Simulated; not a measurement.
# F12K2Nb2, PBE: a self-consistent calculation at fixed positions

Program: an electronic-structure code (development build), plane waves with its own PAW datasets. The cell matches entry 2310528 of the Crystallography Open Database, at 1.006 times its volume per atom.

## Input

Lengths are in Å, energies in eV and positions fractional. Keys for the starting density, mixing and convergence are left out.

```yaml
crystal:
  lattice:
    - [5.190076, 0.0, 0.0]
    - [0.0, 5.190076, 0.0]
    - [0.0, 0.0, 10.06955]
  atoms:
    - { symbol: F, position: [0.28, 0.13, 0.11] }
    - { symbol: F, position: [0.13, 0.72, 0.89] }
    - { symbol: F, position: [0.72, 0.87, 0.11] }
    - { symbol: F, position: [0.87, 0.28, 0.89] }
    - { symbol: F, position: [0.72, 0.13, 0.61] }
    - { symbol: F, position: [0.87, 0.72, 0.39] }
    - { symbol: F, position: [0.28, 0.87, 0.61] }
    - { symbol: F, position: [0.13, 0.28, 0.39] }
    - { symbol: F, position: [0.29, 0.71, 0.25] }
    - { symbol: F, position: [0.71, 0.71, 0.75] }
    - { symbol: F, position: [0.71, 0.29, 0.25] }
    - { symbol: F, position: [0.29, 0.29, 0.75] }
    - { symbol: K, position: [0.5, 0.5, 0.0] }
    - { symbol: K, position: [0.5, 0.5, 0.5] }
    - { symbol: Nb, position: [0.0, 0.0, 0.25] }
    - { symbol: Nb, position: [0.0, 0.0, 0.75] }
kpoints:
  mp_grid: { grid: [4, 4, 2], shift: [0.0, 0.0, 0.0] }
magnetization:
  spin_polarized: false
scf:
  occupations: { method: fermi_dirac }
  lower_state_search: "off"
hamiltonian:
  pseudopotentials: { kind: paw }
  xc: pbe
basis:
  ecutwfc: 420
```

## Result

- Free energy: -21891.1560 eV per cell, -1368.1973 eV per atom (its zero depends on the PAW datasets)
- Energy extrapolated to zero smearing: -21891.1560 eV per cell
- Valence electrons: 128
- k-points at the start of the run: 12
- Spin: not polarised

Electrons near each atom are the smooth valence density's integral over a sphere (radii in Å: F 0.96, K 1.40, Nb 1.40). The spheres may overlap, only waves up to 11 Å⁻¹ are summed, and the values aren't ionic charges.

| Atom | Electrons |
|---|---|
| F 1 | 6.62 |
| F 2 | 6.62 |
| F 3 | 6.62 |
| F 4 | 6.62 |
| F 5 | 6.62 |
| F 6 | 6.62 |
| F 7 | 6.62 |
| F 8 | 6.62 |
| F 9 | 6.62 |
| F 10 | 6.62 |
| F 11 | 6.62 |
| F 12 | 6.62 |
| K 13 | 7.87 |
| K 14 | 7.87 |
| Nb 15 | 10.82 |
| Nb 16 | 10.82 |

Long-wave Fourier components of the smooth valence density, as its integral over the cell times exp(-iG·r), in electrons:

| h k l | d, Å | Re | Im |
|---|---|---|---|
| 0 1 0 | 5.190 | 11.5 | 0.00 |
| 1 0 0 | 5.190 | 11.5 | 0.00 |
| 0 0 2 | 5.035 | -21.2 | 0.00 |
| 1 1 0 | 3.670 | 22.6 | 0.00 |
| 1 -1 0 | 3.670 | 22.6 | 0.00 |
| 0 1 2 | 3.614 | -18.8 | -20.4 |
| 0 1 -2 | 3.614 | -18.8 | 20.4 |
| 1 0 2 | 3.614 | -18.8 | 20.4 |
| 1 0 -2 | 3.614 | -18.8 | -20.4 |
| 1 1 1 | 3.448 | 0.00 | -0.63 |
| 1 1 -1 | 3.448 | 0.00 | 0.63 |
| 1 -1 1 | 3.448 | 0.00 | 0.63 |
| 1 -1 -1 | 3.448 | 0.00 | -0.63 |
| 1 1 2 | 2.966 | -5.06 | 0.00 |

This state isn't known to be the ground state.
